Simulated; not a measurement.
# Ag6Se2, r2SCAN: a self-consistent calculation at fixed positions

Program: an electronic-structure code (development build), plane waves with its own PAW datasets. The system is an isolated atom, molecule or cluster in a periodic box.

## Input

Lengths are in Å, energies in eV and positions fractional. Keys for the starting density, mixing and convergence are left out.

```yaml
crystal:
  lattice:
    - [14.24164, 0.0, 0.0]
    - [0.0, 15.447527, 0.0]
    - [0.0, 0.0, 14.665686]
  atoms:
    - { symbol: Ag, position: [0.60132756, 0.653695718, 0.539809894] }
    - { symbol: Se, position: [0.420985419, 0.658767662, 0.508187135] }
    - { symbol: Ag, position: [0.576666421, 0.571583392, 0.360938639] }
    - { symbol: Ag, position: [0.483086361, 0.49532357, 0.510389033] }
    - { symbol: Ag, position: [0.629874389, 0.417573071, 0.618561463] }
    - { symbol: Se, position: [0.412926432, 0.403348514, 0.640576254] }
    - { symbol: Ag, position: [0.370125611, 0.577329642, 0.359423746] }
    - { symbol: Ag, position: [0.397985289, 0.341232338, 0.438963397] }
kpoints:
  mp_grid: { grid: [1, 1, 1], shift: [0.0, 0.0, 0.0] }
magnetization:
  spin_polarized: false
scf:
  occupations: { method: gaussian, width: 0.1022 }
  lower_state_search: "off"
hamiltonian:
  pseudopotentials: { kind: paw }
  xc: r2scan
basis:
  ecutwfc: 500
```

## Result

- Free energy: -56570.0350 eV per cell, -7071.2544 eV per atom (its zero depends on the PAW datasets)
- Energy extrapolated to zero smearing: -56570.0248 eV per cell
- Valence electrons: 146
- k-points at the start of the run: 1
- Spin: not polarised

Electrons near each atom are the smooth valence density's integral over a sphere (radii in Å: Ag 1.40, Se 1.40). The spheres may overlap, only waves up to 11 Å⁻¹ are summed, and the values aren't ionic charges.

| Atom | Electrons |
|---|---|
| Ag 1 | 17.88 |
| Se 2 | 14.91 |
| Ag 3 | 17.87 |
| Ag 4 | 18.04 |
| Ag 5 | 17.79 |
| Se 6 | 14.75 |
| Ag 7 | 17.87 |
| Ag 8 | 17.79 |

Long-wave Fourier components of the smooth valence density, as its integral over the cell times exp(-iG·r), in electrons:

| h k l | d, Å | Re | Im |
|---|---|---|---|
| 0 1 0 | 15.447 | -110 | 11.0 |
| 0 0 1 | 14.666 | -117 | -3.96 |
| 1 0 0 | 14.242 | -118 | -9.36 |
| 0 1 1 | 10.636 | 102 | -7.25 |
| 0 1 -1 | 10.636 | 70.9 | -15.0 |
| 1 1 0 | 10.471 | 82.0 | -4.86 |
| 1 -1 0 | 10.471 | 96.7 | 14.8 |
| 1 0 1 | 10.217 | 83.0 | 10.6 |
| 1 0 -1 | 10.217 | 108 | 4.21 |
| 1 1 1 | 8.522 | -66.5 | 3.49 |
| 1 1 -1 | 8.522 | -61.0 | 9.01 |
| 1 -1 1 | 8.522 | -57.6 | -17.2 |
| 1 -1 -1 | 8.522 | -98.9 | -10.1 |
| 0 2 0 | 7.724 | 33.3 | -12.1 |

This state isn't known to be the ground state.
